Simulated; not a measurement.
# Co2Mn2O6, a composed functional: a self-consistent calculation at fixed positions

Program: an electronic-structure code (development build), plane waves with its own PAW datasets. The cell is a known structure type with other elements put in, at an estimated volume. It was generated, and needn't be a real material.

## Input

Lengths are in Å, energies in eV and positions fractional. Keys for the starting density, mixing and convergence are left out.

```yaml
crystal:
  lattice:
    - [5.09316995, 0.0, 0.0]
    - [-2.54658447, 4.41081575, 0.0]
    - [0.0, -2.94054082, 4.69688026]
  atoms:
    - { symbol: Co, position: [0.35689, 0.71378, 0.07067], spin: 3.0 }
    - { symbol: Co, position: [0.64311, 0.28622, 0.92933], spin: 3.0 }
    - { symbol: Mn, position: [0.14722, 0.29444, 0.44166], spin: -4.5 }
    - { symbol: Mn, position: [0.85278, 0.70556, 0.55834], spin: -4.5 }
    - { symbol: O, position: [0.56415, 0.51491, 0.73488] }
    - { symbol: O, position: [0.21997, 0.78412, 0.73488] }
    - { symbol: O, position: [0.95076, 0.17073, 0.73488] }
    - { symbol: O, position: [0.43585, 0.48509, 0.26512] }
    - { symbol: O, position: [0.78003, 0.21588, 0.26512] }
    - { symbol: O, position: [0.04924, 0.82927, 0.26512] }
kpoints:
  mp_grid: { grid: [4, 5, 4], shift: [0.0, 0.5, 0.0] }
magnetization:
  spin_polarized: true
scf:
  occupations: { method: methfessel_paxton, width: 0.0115 }
hamiltonian:
  pseudopotentials: { kind: paw }
  xc:
    exchange: { pbe: { weight: 1.0, kappa: 0.727, mu: 0.2463 } }
    correlation: { pbe: 1.0 }
basis:
  ecutwfc: 420
```

## Result

- Free energy: -21495.8614 eV per cell, -2149.5861 eV per atom (its zero depends on the PAW datasets)
- Energy extrapolated to zero smearing: -21495.8614 eV per cell
- Valence electrons: 100
- k-points at the start of the run: 42
- Spin: collinear
- Total spin moment of the cell: about 0.0 μB

Electrons near each atom are the smooth valence density's integral over a sphere (radii in Å: Co 1.39, Mn 1.40, O 0.95). The spheres may overlap, only waves up to 11 Å⁻¹ are summed, and the values aren't ionic charges. The spin moments are the program's own, from other spheres that don't overlap.

| Atom | Electrons | Spin moment, μB |
|---|---|---|
| Co 1 | 16.33 | 2.43 |
| Co 2 | 16.33 | 2.43 |
| Mn 3 | 15.32 | -2.40 |
| Mn 4 | 15.32 | -2.40 |
| O 5 | 5.65 | 0.08 |
| O 6 | 5.66 | 0.08 |
| O 7 | 5.65 | 0.08 |
| O 8 | 5.65 | 0.08 |
| O 9 | 5.66 | 0.08 |
| O 10 | 5.65 | 0.08 |

Long-wave Fourier components of the smooth valence density, as its integral over the cell times exp(-iG·r), in electrons:

| h k l | d, Å | Re | Im |
|---|---|---|---|
| 0 0 1 | 4.697 | 0.13 | 0.00 |
| 1 0 0 | 4.209 | -0.92 | 0.00 |
| 1 -1 0 | 4.209 | -0.92 | 0.00 |
| 0 1 -1 | 4.209 | -0.92 | 0.00 |
| 1 0 -1 | 3.739 | -15.4 | 0.00 |
| 0 1 0 | 3.739 | -15.4 | 0.00 |
| 1 -1 1 | 3.739 | -15.4 | 0.00 |
| 1 -1 -1 | 2.753 | -35.6 | 0.00 |
| 0 1 -2 | 2.753 | -35.6 | 0.00 |
| 1 0 1 | 2.753 | -35.6 | 0.00 |
| 1 1 -1 | 2.547 | 29.8 | 0.00 |
| 1 -2 1 | 2.547 | 29.8 | 0.00 |
| 2 -1 0 | 2.547 | 29.8 | 0.00 |
| 1 0 -2 | 2.375 | 1.96 | 0.00 |

This state isn't known to be the ground state.
